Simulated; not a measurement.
# Rb2O6N2F, PBE: a self-consistent calculation at fixed positions

Program: an electronic-structure code (development build), plane waves with its own PAW datasets. The cell is a crystal's, with a point defect. It was generated, and needn't be a real material.

## Input

Lengths are in Å, energies in eV and positions fractional. Keys for the starting density, mixing and convergence are left out.

```yaml
crystal:
  lattice:
    - [5.824632, 0.011614, -0.019494]
    - [0.010618, 5.280574, -0.030571]
    - [-0.016504, -0.028311, 4.885926]
  atoms:
    - { symbol: Rb, position: [0.015878, 0.520211, 0.588094] }
    - { symbol: Rb, position: [0.497815, 0.000807, 0.413926] }
    - { symbol: O, position: [0.999168, 0.011449, 0.245997] }
    - { symbol: O, position: [0.494373, 0.513871, 0.723744] }
    - { symbol: O, position: [0.200132, 0.006209, 0.865385] }
    - { symbol: O, position: [0.79498, 0.009439, 0.894975] }
    - { symbol: O, position: [0.674444, 0.478589, 0.145008] }
    - { symbol: O, position: [0.32445, 0.482235, 0.144944] }
    - { symbol: "N", position: [0.969526, 0.999508, 0.992755] }
    - { symbol: "N", position: [0.494852, 0.507646, 0.011124] }
    - { symbol: F, position: [0.819093, 0.310197, 0.067533] }
kpoints:
  mp_grid: { grid: [3, 4, 4], shift: [0.5, 0.5, 0.0] }
magnetization:
  spin_polarized: false
scf:
  occupations: { method: fermi_dirac }
hamiltonian:
  pseudopotentials: { kind: paw }
  xc: pbe
total_charge: -2
basis:
  ecutwfc: 420
```

## Result

- Free energy: -11483.9926 eV per cell, -1043.9993 eV per atom (its zero depends on the PAW datasets)
- Energy extrapolated to zero smearing: -11483.9333 eV per cell
- Valence electrons: 73
- k-points at the start of the run: 24
- Spin: not polarised

Electrons near each atom are the smooth valence density's integral over a sphere (radii in Å: Rb 1.40, O 0.95, N 1.02, F 0.96). The spheres may overlap, only waves up to 11 Å⁻¹ are summed, and the values aren't ionic charges.

| Atom | Electrons |
|---|---|
| Rb 1 | 7.54 |
| Rb 2 | 7.54 |
| O 3 | 6.10 |
| O 4 | 5.79 |
| O 5 | 5.69 |
| O 6 | 6.43 |
| O 7 | 6.54 |
| O 8 | 6.22 |
| N 9 | 6.98 |
| N 10 | 6.82 |
| F 11 | 7.20 |

Long-wave Fourier components of the smooth valence density, as its integral over the cell times exp(-iG·r), in electrons:

| h k l | d, Å | Re | Im |
|---|---|---|---|
| 1 0 0 | 5.824 | 0.81 | 5.30 |
| 0 1 0 | 5.280 | -2.12 | -6.63 |
| 0 0 1 | 4.886 | 16.6 | -3.76 |
| 1 1 0 | 3.920 | 18.4 | -2.57 |
| 1 -1 0 | 3.904 | 7.99 | 1.92 |
| 1 0 -1 | 3.756 | -0.50 | 5.99 |
| 1 0 1 | 3.731 | 5.58 | 6.70 |
| 0 1 -1 | 3.607 | 4.07 | -6.88 |
| 0 1 1 | 3.566 | -3.79 | -5.68 |
| 1 1 -1 | 3.077 | 21.5 | 0.03 |
| 1 -1 1 | 3.056 | 12.2 | 2.38 |
| 1 -1 -1 | 3.044 | 11.7 | 1.14 |
| 1 1 1 | 3.038 | 19.2 | -5.95 |
| 2 0 0 | 2.912 | 6.43 | 4.77 |

This state isn't known to be the ground state.
